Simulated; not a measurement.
# GeCu2Se4Cd, PBE: a self-consistent calculation at fixed positions

Program: an electronic-structure code (development build), plane waves with its own PAW datasets. The cell matches entry 1531472 of the Crystallography Open Database, at 0.970 times its volume per atom.

## Input

Lengths are in Å, energies in eV and positions fractional. Keys for the starting density, mixing and convergence are left out.

```yaml
crystal:
  lattice:
    - [0.0, 5.690299, 0.0]
    - [5.690299, 0.0, 0.0]
    - [2.84515, 2.84515, -5.470981]
  atoms:
    - { symbol: Ge, position: [0.5, 0.5, 0.0] }
    - { symbol: Cu, position: [0.25, 0.75, 0.5] }
    - { symbol: Cu, position: [0.75, 0.25, 0.5] }
    - { symbol: Se, position: [0.4042, 0.4042, 0.7326] }
    - { symbol: Se, position: [0.5958, 0.1368, 0.2674] }
    - { symbol: Se, position: [0.8632, 0.8632, 0.7326] }
    - { symbol: Se, position: [0.1368, 0.5958, 0.2674] }
    - { symbol: Cd, position: [0.0, 0.0, 0.0] }
kpoints:
  mp_grid: { grid: [4, 4, 4], shift: [0.0, 0.0, 0.5] }
magnetization:
  spin_polarized: false
scf:
  occupations: { method: fermi_dirac }
  lower_state_search: "off"
hamiltonian:
  pseudopotentials: { kind: paw }
  xc: pbe
basis:
  ecutwfc: 420
```

## Result

- Free energy: -47678.5962 eV per cell, -5959.8245 eV per atom (its zero depends on the PAW datasets)
- Energy extrapolated to zero smearing: -47678.5943 eV per cell
- Valence electrons: 136
- k-points at the start of the run: 11
- Spin: not polarised

Electrons near each atom are the smooth valence density's integral over a sphere (radii in Å: Ge 1.40, Cu 1.40, Se 1.40, Cd 1.40). The spheres may overlap, only waves up to 11 Å⁻¹ are summed, and the values aren't ionic charges.

| Atom | Electrons |
|---|---|
| Ge 1 | 13.15 |
| Cu 2 | 18.66 |
| Cu 3 | 18.66 |
| Se 4 | 15.20 |
| Se 5 | 15.20 |
| Se 6 | 15.20 |
| Se 7 | 15.20 |
| Cd 8 | 18.74 |

Long-wave Fourier components of the smooth valence density, as its integral over the cell times exp(-iG·r), in electrons:

| h k l | d, Å | Re | Im |
|---|---|---|---|
| 0 0 1 | 5.471 | -11.3 | 0.00 |
| 0 1 0 | 5.048 | 0.44 | 0.00 |
| 0 1 1 | 5.048 | 0.44 | 0.00 |
| 1 0 0 | 5.048 | 0.44 | 0.00 |
| 1 0 1 | 5.048 | 0.44 | 0.00 |
| 1 -1 0 | 4.024 | -4.97 | 0.00 |
| 1 1 1 | 4.024 | -4.97 | 0.00 |
| 1 -1 1 | 3.241 | 54.1 | 44.6 |
| 1 -1 -1 | 3.241 | 54.1 | -44.6 |
| 1 1 0 | 3.241 | 54.1 | 44.6 |
| 1 1 2 | 3.241 | 54.1 | -44.6 |
| 0 1 2 | 3.071 | 8.63 | 0.00 |
| 0 1 -1 | 3.071 | 8.63 | 0.00 |
| 1 0 2 | 3.071 | 8.63 | 0.00 |

This state isn't known to be the ground state.
